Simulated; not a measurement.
# TmRh2, PBE: a self-consistent calculation at fixed positions

Program: an electronic-structure code (development build), plane waves with its own PAW datasets. The cell is a known structure type with other elements put in, at an estimated volume. It was generated, and needn't be a real material.

## Input

Lengths are in Å, energies in eV and positions fractional. Keys for the starting density, mixing and convergence are left out.

```yaml
crystal:
  lattice:
    - [2.090157, 3.620254, 0.0]
    - [-2.090157, 3.620254, 0.0]
    - [0.0, 0.0, 3.450749]
  atoms:
    - { symbol: Tm, position: [0.0, 0.0, 0.0] }
    - { symbol: Rh, position: [0.3333, 0.3334, 0.5] }
    - { symbol: Rh, position: [0.6666, 0.6667, 0.5] }
kpoints:
  mp_grid: { grid: [5, 5, 5], shift: [0.0, 0.0, 0.5] }
magnetization:
  spin_polarized: false
scf:
  occupations: { method: fermi_dirac }
  lower_state_search: "off"
hamiltonian:
  pseudopotentials: { kind: paw }
  xc: pbe
basis:
  ecutwfc: 420
```

## Result

- Free energy: -25717.7874 eV per cell, -8572.5958 eV per atom (its zero depends on the PAW datasets)
- Energy extrapolated to zero smearing: -25717.5682 eV per cell
- Valence electrons: 57
- k-points at the start of the run: 27
- Spin: not polarised

Electrons near each atom are the smooth valence density's integral over a sphere (radii in Å: Tm 1.40, Rh 1.40). The spheres may overlap, only waves up to 11 Å⁻¹ are summed, and the values aren't ionic charges.

| Atom | Electrons |
|---|---|
| Tm 1 | 21.02 |
| Rh 2 | 16.52 |
| Rh 3 | 16.52 |

Long-wave Fourier components of the smooth valence density, as its integral over the cell times exp(-iG·r), in electrons:

| h k l | d, Å | Re | Im |
|---|---|---|---|
| 0 1 0 | 3.620 | 5.10 | 0.00 |
| 1 0 0 | 3.620 | 5.10 | 0.00 |
| 1 1 0 | 3.620 | 5.11 | 0.00 |
| 0 0 1 | 3.451 | -6.77 | 0.00 |
| 0 1 1 | 2.498 | 22.9 | 0.00 |
| 0 1 -1 | 2.498 | 22.9 | 0.00 |
| 1 0 1 | 2.498 | 22.9 | 0.00 |
| 1 0 -1 | 2.498 | 22.9 | 0.00 |
| 1 1 1 | 2.498 | 22.9 | 0.00 |
| 1 1 -1 | 2.498 | 22.9 | 0.00 |
| 1 -1 0 | 2.090 | 26.3 | 0.01 |
| 1 2 0 | 2.090 | 26.3 | 0.00 |
| 2 1 0 | 2.090 | 26.3 | 0.00 |
| 0 2 0 | 1.810 | 4.83 | 0.00 |

This state isn't known to be the ground state.
